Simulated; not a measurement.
# Ba2S6Ti2, PBE: a self-consistent calculation at fixed positions

Program: an electronic-structure code (development build), plane waves with its own PAW datasets. The cell is a slab in vacuum. It was generated, and needn't be a real material.

## Input

Lengths are in Å, energies in eV and positions fractional. Keys for the starting density, mixing and convergence are left out.

```yaml
crystal:
  lattice:
    - [6.689382, 0.0, 0.0]
    - [3.344119, -5.698832, 0.0]
    - [0.0, 0.0, 21.5236265]
  atoms:
    - { symbol: Ba, position: [0.36261, 0.294286, 0.46486065] }
    - { symbol: Ba, position: [0.644732, 0.709536, 0.58733826] }
    - { symbol: S, position: [0.840231, 0.327898, 0.45816999] }
    - { symbol: S, position: [0.177829, 0.188499, 0.59198329] }
    - { symbol: S, position: [0.326317, 0.826267, 0.46946464] }
    - { symbol: S, position: [0.156121, 0.681141, 0.60508514] }
    - { symbol: S, position: [0.864162, 0.813332, 0.4610417] }
    - { symbol: S, position: [0.716505, 0.109162, 0.59790326] }
    - { symbol: Ti, position: [0.990545, 0.006429, 0.52951059] }
    - { symbol: Ti, position: [0.00819, 0.005126, 0.39491486] }
kpoints:
  mp_grid: { grid: [3, 3, 1], shift: [0.0, 0.0, 0.0] }
magnetization:
  spin_polarized: false
scf:
  occupations: { method: fermi_dirac }
  lower_state_search: "off"
hamiltonian:
  pseudopotentials: { kind: paw }
  xc: pbe
efield:
  axis: 3
  dipole_correction: true
  amplitude: -0.094
basis:
  ecutwfc: 420
```

## Result

- Free energy: -22321.0957 eV per cell, -2232.1096 eV per atom (its zero depends on the PAW datasets)
- Energy extrapolated to zero smearing: -22320.9630 eV per cell
- Valence electrons: 80
- k-points at the start of the run: 5
- Spin: not polarised

Electrons near each atom are the smooth valence density's integral over a sphere (radii in Å: Ba 1.40, S 1.32, Ti 1.40). The spheres may overlap, only waves up to 11 Å⁻¹ are summed, and the values aren't ionic charges.

| Atom | Electrons |
|---|---|
| Ba 1 | 7.34 |
| Ba 2 | 7.35 |
| S 3 | 5.40 |
| S 4 | 5.18 |
| S 5 | 5.40 |
| S 6 | 5.11 |
| S 7 | 5.38 |
| S 8 | 5.34 |
| Ti 9 | 11.40 |
| Ti 10 | 10.90 |

Long-wave Fourier components of the smooth valence density, as its integral over the cell times exp(-iG·r), in electrons:

| h k l | d, Å | Re | Im |
|---|---|---|---|
| 0 0 1 | 21.524 | -70.6 | 4.19 |
| 0 0 2 | 10.762 | 46.6 | -5.81 |
| 0 0 3 | 7.175 | -18.4 | 3.82 |
| 1 0 0 | 5.769 | 18.8 | 0.01 |
| 1 1 0 | 5.769 | 16.6 | 0.66 |
| 0 1 0 | 5.699 | 21.9 | 0.61 |
| 1 0 1 | 5.573 | -17.2 | -4.17 |
| 1 0 -1 | 5.573 | -15.3 | 4.22 |
| 1 1 1 | 5.572 | -14.9 | -5.60 |
| 1 1 -1 | 5.572 | -14.1 | 4.66 |
| 0 1 1 | 5.509 | -21.7 | -3.23 |
| 0 1 -1 | 5.509 | -16.7 | 2.84 |
| 0 0 4 | 5.381 | -3.56 | 0.61 |
| 1 0 2 | 5.085 | 11.6 | 5.77 |

This state isn't known to be the ground state.
